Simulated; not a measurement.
# C2Cs2Pd, B3LYP: a self-consistent calculation at fixed positions

Program: an electronic-structure code (development build), plane waves with its own PAW datasets. The cell is a known structure type with other elements put in, at an estimated volume. It was generated, and needn't be a real material.

## Input

Lengths are in Å, energies in eV and positions fractional. Keys for the starting density, mixing and convergence are left out.

```yaml
crystal:
  lattice:
    - [2.76435, 4.787994, 0.0]
    - [-2.76435, 4.787994, 0.0]
    - [0.0, 0.0, 5.457193]
  atoms:
    - { symbol: C, position: [0.0, 0.0, 0.3809] }
    - { symbol: C, position: [0.0, 0.0, 0.6191] }
    - { symbol: Cs, position: [0.3333, 0.3334, 0.2775] }
    - { symbol: Cs, position: [0.6667, 0.6666, 0.7225] }
    - { symbol: Pd, position: [0.0, 0.0, 0.0], spin: 1.0 }
kpoints:
  mp_grid: { grid: [2, 2, 2], shift: [0, 0, 0] }
magnetization:
  spin_polarized: true
scf:
  occupations: { method: fermi_dirac }
hamiltonian:
  pseudopotentials: { kind: paw }
  xc: b3lyp
basis:
  ecutwfc: 420
```

## Result

The hybrid ran on the mesh above. Its free energy and density were then corrected to a 4×4×4 mesh, by adding the change that a BLYP run showed between the two meshes.

- Free energy: -18863.5473 eV per cell, -3772.7095 eV per atom (its zero depends on the PAW datasets)
- Valence electrons: 44
- k-points at the start of the run: 6
- Spin: collinear, with every site's spin moment under 0.01 μB

Electrons near each atom are the smooth valence density's integral over a sphere (radii in Å: C 1.06, Cs 1.40, Pd 1.40). The spheres may overlap, only waves up to 11 Å⁻¹ are summed, and the values aren't ionic charges.

| Atom | Electrons |
|---|---|
| C 1 | 4.16 |
| C 2 | 4.16 |
| Cs 3 | 6.70 |
| Cs 4 | 6.70 |
| Pd 5 | 17.47 |

Long-wave Fourier components of the smooth valence density, as its integral over the cell times exp(-iG·r), in electrons:

| h k l | d, Å | Re | Im |
|---|---|---|---|
| 0 0 1 | 5.457 | 8.52 | 0.00 |
| 0 1 0 | 4.788 | 16.3 | 0.00 |
| 1 0 0 | 4.788 | 16.3 | 0.00 |
| 1 1 0 | 4.788 | 16.3 | 0.00 |
| 0 1 1 | 3.599 | 2.85 | 0.00 |
| 0 1 -1 | 3.599 | 16.9 | 0.00 |
| 1 0 1 | 3.599 | 2.84 | 0.00 |
| 1 0 -1 | 3.599 | 16.9 | 0.00 |
| 1 1 1 | 3.599 | 16.9 | 0.00 |
| 1 1 -1 | 3.599 | 2.84 | 0.00 |
| 1 -1 0 | 2.764 | 20.0 | 0.00 |
| 1 2 0 | 2.764 | 20.0 | 0.00 |
| 2 1 0 | 2.764 | 20.0 | 0.00 |
| 0 0 2 | 2.729 | 6.70 | 0.00 |

This state isn't known to be the ground state.
